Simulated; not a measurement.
# I6Y2, a composed functional: a self-consistent calculation at fixed positions

Program: an electronic-structure code (development build), plane waves with its own PAW datasets. The cell matches entry 2206574 of the Crystallography Open Database, at 1.006 times its volume per atom.

## Input

Lengths are in Å, energies in eV and positions fractional. Keys for the starting density, mixing and convergence are left out.

```yaml
crystal:
  lattice:
    - [7.500715, 0.0, 0.0]
    - [-3.750357, 6.495817, 0.0]
    - [-3.750357, 2.165272, 6.973308]
  atoms:
    - { symbol: I, position: [0.07123, 0.58246, 0.24936] }
    - { symbol: I, position: [0.41754, 0.23941, 0.24936] }
    - { symbol: I, position: [0.76059, 0.92877, 0.24936] }
    - { symbol: I, position: [0.92877, 0.41754, 0.75064] }
    - { symbol: I, position: [0.58246, 0.76059, 0.75064] }
    - { symbol: I, position: [0.23941, 0.07123, 0.75064] }
    - { symbol: "Y", position: [0.16627, 0.83373, 0.49881] }
    - { symbol: "Y", position: [0.83373, 0.16627, 0.50119] }
kpoints:
  mp_grid: { grid: [3, 3, 3], shift: [0.0, 0.0, 0.0] }
magnetization:
  spin_polarized: false
scf:
  occupations: { method: methfessel_paxton, width: 0.0107 }
  lower_state_search: "off"
hamiltonian:
  pseudopotentials: { kind: paw }
  xc: { exchange: { slater: 0.48, pbe: 0.52 }, correlation: pbe }
basis:
  ecutwfc: 420
```

## Result

- Free energy: -52017.2610 eV per cell, -6502.1576 eV per atom (its zero depends on the PAW datasets)
- Energy extrapolated to zero smearing: -52017.2610 eV per cell
- Valence electrons: 124
- k-points at the start of the run: 6
- Spin: not polarised

Electrons near each atom are the smooth valence density's integral over a sphere (radii in Å: I 1.40, Y 1.40). The spheres may overlap, only waves up to 11 Å⁻¹ are summed, and the values aren't ionic charges.

| Atom | Electrons |
|---|---|
| I 1 | 15.11 |
| I 2 | 15.11 |
| I 3 | 15.11 |
| I 4 | 15.11 |
| I 5 | 15.11 |
| I 6 | 15.11 |
| Y 7 | 8.78 |
| Y 8 | 8.78 |

Long-wave Fourier components of the smooth valence density, as its integral over the cell times exp(-iG·r), in electrons:

| h k l | d, Å | Re | Im |
|---|---|---|---|
| 0 0 1 | 6.973 | -17.9 | 0.00 |
| 0 1 0 | 6.204 | 11.7 | 0.00 |
| 1 0 0 | 6.204 | 11.7 | 0.00 |
| 1 -1 -1 | 6.204 | 11.7 | 0.00 |
| 0 1 1 | 5.518 | -10.2 | 0.00 |
| 1 0 -1 | 5.518 | -10.2 | 0.00 |
| 1 -1 0 | 5.518 | -10.2 | 0.00 |
| 0 1 -1 | 4.074 | -5.15 | 0.00 |
| 1 0 1 | 4.074 | -5.15 | 0.00 |
| 1 -1 -2 | 4.074 | -5.15 | 0.00 |
| 1 -2 -1 | 3.750 | -22.8 | 0.00 |
| 1 1 0 | 3.750 | -22.8 | 0.00 |
| 2 -1 -1 | 3.750 | -22.8 | 0.00 |
| 1 0 -2 | 3.518 | 3.61 | 0.00 |

This state isn't known to be the ground state.
